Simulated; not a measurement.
# Sn4Pd4, PBE +U: a self-consistent calculation at fixed positions

Program: an electronic-structure code (development build), plane waves with its own PAW datasets. The cell is a known structure type with other elements put in, then strained and with its atoms displaced. It was generated, and needn't be a real material.

## Input

Lengths are in Å, energies in eV and positions fractional. Keys for the starting density, mixing and convergence are left out.

```yaml
crystal:
  lattice:
    - [5.165944, 0.004356, 0.016043]
    - [0.004356, 5.123081, 0.007395]
    - [0.016043, 0.007395, 5.219534]
  atoms:
    - { symbol: Sn, position: [0.843847, 0.848593, 0.821818] }
    - { symbol: Sn, position: [0.658136, 0.14334, 0.344381] }
    - { symbol: Sn, position: [0.343402, 0.670465, 0.161093] }
    - { symbol: Sn, position: [0.14951, 0.333325, 0.663383] }
    - { symbol: Pd, position: [0.128491, 0.13676, 0.117506], spin: 1, spin_axis: [0.43159, 0.88577, -0.17069] }
    - { symbol: Pd, position: [0.374182, 0.818511, 0.629276], spin: 1, spin_axis: [0.23999, -0.05619, -0.96915] }
    - { symbol: Pd, position: [0.634874, 0.372379, 0.839537], spin: 1, spin_axis: [-0.29177, -0.83232, -0.47129] }
    - { symbol: Pd, position: [0.906264, 0.638639, 0.356946], spin: 1, spin_axis: [-0.45725, -0.66795, 0.58716] }
kpoints:
  mp_grid: { grid: [4, 4, 4], shift: [0.5, 0.5, 0.0] }
magnetization:
  noncollinear: true
  spin_orbit: false
scf:
  occupations: { method: methfessel_paxton, width: 0.1721 }
hamiltonian:
  pseudopotentials: { kind: paw }
  xc: pbe
  hubbard:
    projectors: all-electron-ortho-atomic
    sites: [{ species: Pd, l: d, u_eff: 2.02 }]
basis:
  ecutwfc: 420
```

## Result

- Free energy: -51987.9439 eV per cell, -6498.4930 eV per atom (its zero depends on the PAW datasets)
- Energy extrapolated to zero smearing: -51987.9447 eV per cell
- Valence electrons: 128
- k-points at the start of the run: 64
- Spin: spinor wavefunctions, with every site's spin moment under 0.01 μB

Electrons near each atom are the smooth valence density's integral over a sphere (radii in Å: Sn 1.40, Pd 1.40). The spheres may overlap, only waves up to 11 Å⁻¹ are summed, and the values aren't ionic charges.

| Atom | Electrons |
|---|---|
| Sn 1 | 12.45 |
| Sn 2 | 12.38 |
| Sn 3 | 12.49 |
| Sn 4 | 12.47 |
| Pd 5 | 17.53 |
| Pd 6 | 17.57 |
| Pd 7 | 17.48 |
| Pd 8 | 17.56 |

Eigenvalues of the Hubbard occupation matrices (spin and orbital together):

- Pd 5 4d: 0.92 0.92 0.93 0.93 0.95 0.95 0.96 0.96 0.97 0.97
- Pd 6 4d: 0.92 0.92 0.93 0.93 0.94 0.94 0.96 0.96 0.97 0.97
- Pd 7 4d: 0.92 0.92 0.94 0.94 0.94 0.94 0.96 0.96 0.97 0.97
- Pd 8 4d: 0.92 0.92 0.94 0.94 0.95 0.95 0.96 0.96 0.97 0.97

Long-wave Fourier components of the smooth valence density, as its integral over the cell times exp(-iG·r), in electrons:

| h k l | d, Å | Re | Im |
|---|---|---|---|
| 0 0 1 | 5.219 | -1.83 | 2.68 |
| 1 0 0 | 5.166 | 2.96 | -1.64 |
| 0 1 0 | 5.123 | -1.64 | 3.51 |
| 1 0 1 | 3.683 | -1.75 | -12.2 |
| 0 1 1 | 3.661 | 3.67 | -14.3 |
| 1 0 -1 | 3.660 | 4.10 | 9.92 |
| 0 1 -1 | 3.651 | 0.71 | -8.12 |
| 1 1 0 | 3.641 | 3.63 | -6.73 |
| 1 -1 0 | 3.635 | -2.28 | -3.18 |
| 1 1 1 | 2.995 | 18.1 | -0.44 |
| 1 -1 1 | 2.986 | 19.2 | 2.82 |
| 1 -1 -1 | 2.979 | 22.4 | -6.10 |
| 1 1 -1 | 2.977 | 12.4 | -8.18 |
| 0 0 2 | 2.610 | -19.8 | -1.73 |

This state isn't known to be the ground state.
